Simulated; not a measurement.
# Pr2Cr2O8, PBE +U: a self-consistent calculation at fixed positions

Program: an electronic-structure code (development build), plane waves with its own PAW datasets. The cell is strained, with displaced atoms. It was generated, and needn't be a real material.

## Input

Lengths are in Å, energies in eV and positions fractional. Keys for the starting density, mixing and convergence are left out.

```yaml
crystal:
  lattice:
    - [-3.731149, 3.744239, 3.224231]
    - [3.810285, -3.786281, 3.362677]
    - [3.723659, 3.778791, -3.272264]
  atoms:
    - { symbol: Pr, position: [0.00459, 0.00188, 0.006238], spin: 2.0 }
    - { symbol: Pr, position: [0.750749, 0.254503, 0.502933], spin: 2.0 }
    - { symbol: Cr, position: [0.509025, 0.507685, 0.006611], spin: 3.0 }
    - { symbol: Cr, position: [0.245501, 0.752517, 0.495911], spin: 3.0 }
    - { symbol: O, position: [0.508926, 0.32887, 0.179143] }
    - { symbol: O, position: [0.087408, 0.409088, 0.325555] }
    - { symbol: O, position: [0.142285, 0.33124, 0.816937] }
    - { symbol: O, position: [0.084048, 0.768833, 0.683531] }
    - { symbol: O, position: [0.222312, 0.911561, 0.311089] }
    - { symbol: O, position: [0.671067, 0.484903, 0.819278] }
    - { symbol: O, position: [0.595416, 0.918554, 0.681845] }
    - { symbol: O, position: [0.661975, 0.849721, 0.182867] }
kpoints:
  mp_grid: { grid: [4, 4, 4], shift: [0.0, 0.5, 0.5] }
magnetization:
  spin_polarized: true
scf:
  occupations: { method: fermi_dirac }
hamiltonian:
  pseudopotentials: { kind: paw }
  xc: pbe
  hubbard:
    sites:
      - { species: Cr, l: d, u_eff: 6.58 }
      - { species: Pr, l: f, u_eff: 5.86 }
    projectors: all-electron-ortho-atomic
basis:
  ecutwfc: 420
```

## Result

- Free energy: -25160.0604 eV per cell, -2096.6717 eV per atom (its zero depends on the PAW datasets)
- Energy extrapolated to zero smearing: -25159.9999 eV per cell
- Valence electrons: 102
- k-points at the start of the run: 32
- Spin: collinear
- Total spin moment of the cell: about 6.0 μB

Electrons near each atom are the smooth valence density's integral over a sphere (radii in Å: Pr 1.40, Cr 1.40, O 0.95). The spheres may overlap, only waves up to 11 Å⁻¹ are summed, and the values aren't ionic charges. The spin moments are the program's own, from other spheres that don't overlap.

| Atom | Electrons | Spin moment, μB |
|---|---|---|
| Pr 1 | 10.27 | 1.90 |
| Pr 2 | 10.27 | 1.90 |
| Cr 3 | 15.08 | 1.51 |
| Cr 4 | 15.37 | 1.36 |
| O 5 | 5.67 | -0.18 |
| O 6 | 5.66 | -0.19 |
| O 7 | 5.62 | -0.23 |
| O 8 | 5.67 | -0.18 |
| O 9 | 5.68 | -0.17 |
| O 10 | 5.68 | -0.19 |
| O 11 | 5.65 | -0.20 |
| O 12 | 5.67 | -0.20 |

Long-wave Fourier components of the smooth valence density, as its integral over the cell times exp(-iG·r), in electrons:

| h k l | d, Å | Re | Im |
|---|---|---|---|
| 1 -1 0 | 5.327 | -0.41 | -1.12 |
| 0 0 1 | 5.318 | 0.10 | -0.90 |
| 0 1 0 | 5.018 | -4.66 | 5.33 |
| 0 1 -1 | 4.986 | -5.19 | -4.43 |
| 1 0 0 | 4.924 | -3.87 | -4.57 |
| 1 0 -1 | 4.900 | -4.47 | 4.78 |
| 1 -1 -1 | 3.766 | 42.1 | 0.93 |
| 1 -1 1 | 3.761 | 41.7 | -0.95 |
| 1 1 -1 | 3.292 | -0.97 | -0.62 |
| 1 -2 0 | 3.034 | -10.8 | 10.2 |
| 1 -2 1 | 3.025 | -10.0 | -11.2 |
| 0 1 1 | 3.016 | -9.66 | -10.2 |
| 0 1 -2 | 2.996 | -10.6 | 10.9 |
| 1 0 1 | 2.994 | -11.9 | 11.4 |

This state isn't known to be the ground state. An open f shell has many self-consistent states, and a run often ends in a higher one.
